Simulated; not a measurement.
# S2Cu2, PBE0: a self-consistent calculation at fixed positions

Program: an electronic-structure code (development build), plane waves with its own PAW datasets. The cell is a known structure type with other elements put in, at an estimated volume. It was generated, and needn't be a real material.

## Input

Lengths are in Å, energies in eV and positions fractional. Keys for the starting density, mixing and convergence are left out.

```yaml
crystal:
  lattice:
    - [1.759786, 3.048037, 0.0]
    - [-1.759786, 3.048037, 0.0]
    - [0.0, 0.0, 5.758252]
  atoms:
    - { symbol: S, position: [0.0, 0.0, 0.0] }
    - { symbol: S, position: [0.0, 0.0, 0.5] }
    - { symbol: Cu, position: [0.3333, 0.3334, 0.25], spin: 1.0 }
    - { symbol: Cu, position: [0.6666, 0.6667, 0.75], spin: 1.0 }
kpoints:
  mp_grid: { grid: [4, 4, 2], shift: [0, 0, 0] }
magnetization:
  spin_polarized: true
scf:
  occupations: { method: fermi_dirac }
hamiltonian:
  pseudopotentials: { kind: paw }
  xc: pbe0
basis:
  ecutwfc: 420
```

## Result

The hybrid ran on the mesh above. Its free energy and density were then corrected to a 6×6×3 mesh, by adding the change that a PBE run showed between the two meshes.

- Free energy: -15053.5780 eV per cell, -3763.3945 eV per atom (its zero depends on the PAW datasets)
- Valence electrons: 50
- k-points at the start of the run: 14
- Spin: collinear, with every site's spin moment under 0.01 μB

Electrons near each atom are the smooth valence density's integral over a sphere (radii in Å: S 1.32, Cu 1.40). The spheres may overlap, only waves up to 11 Å⁻¹ are summed, and the values aren't ionic charges.

| Atom | Electrons |
|---|---|
| S 1 | 5.31 |
| S 2 | 5.31 |
| Cu 3 | 18.50 |
| Cu 4 | 18.50 |

Long-wave Fourier components of the smooth valence density, as its integral over the cell times exp(-iG·r), in electrons:

| h k l | d, Å | Re | Im |
|---|---|---|---|
| 0 1 0 | 3.048 | -9.45 | 0.00 |
| 1 0 0 | 3.048 | -9.45 | 0.00 |
| 1 1 0 | 3.048 | -9.43 | 0.00 |
| 0 0 2 | 2.879 | -23.7 | 0.00 |
| 0 1 1 | 2.694 | -24.0 | 0.01 |
| 0 1 -1 | 2.694 | 24.0 | -0.01 |
| 1 0 1 | 2.694 | -24.0 | -0.01 |
| 1 0 -1 | 2.694 | 24.0 | 0.01 |
| 1 1 1 | 2.694 | 24.0 | 0.00 |
| 1 1 -1 | 2.694 | -24.0 | 0.00 |
| 0 1 2 | 2.093 | 13.8 | 0.00 |
| 0 1 -2 | 2.093 | 13.8 | 0.00 |
| 1 0 2 | 2.093 | 13.8 | 0.00 |
| 1 0 -2 | 2.093 | 13.8 | 0.00 |

This state isn't known to be the ground state.
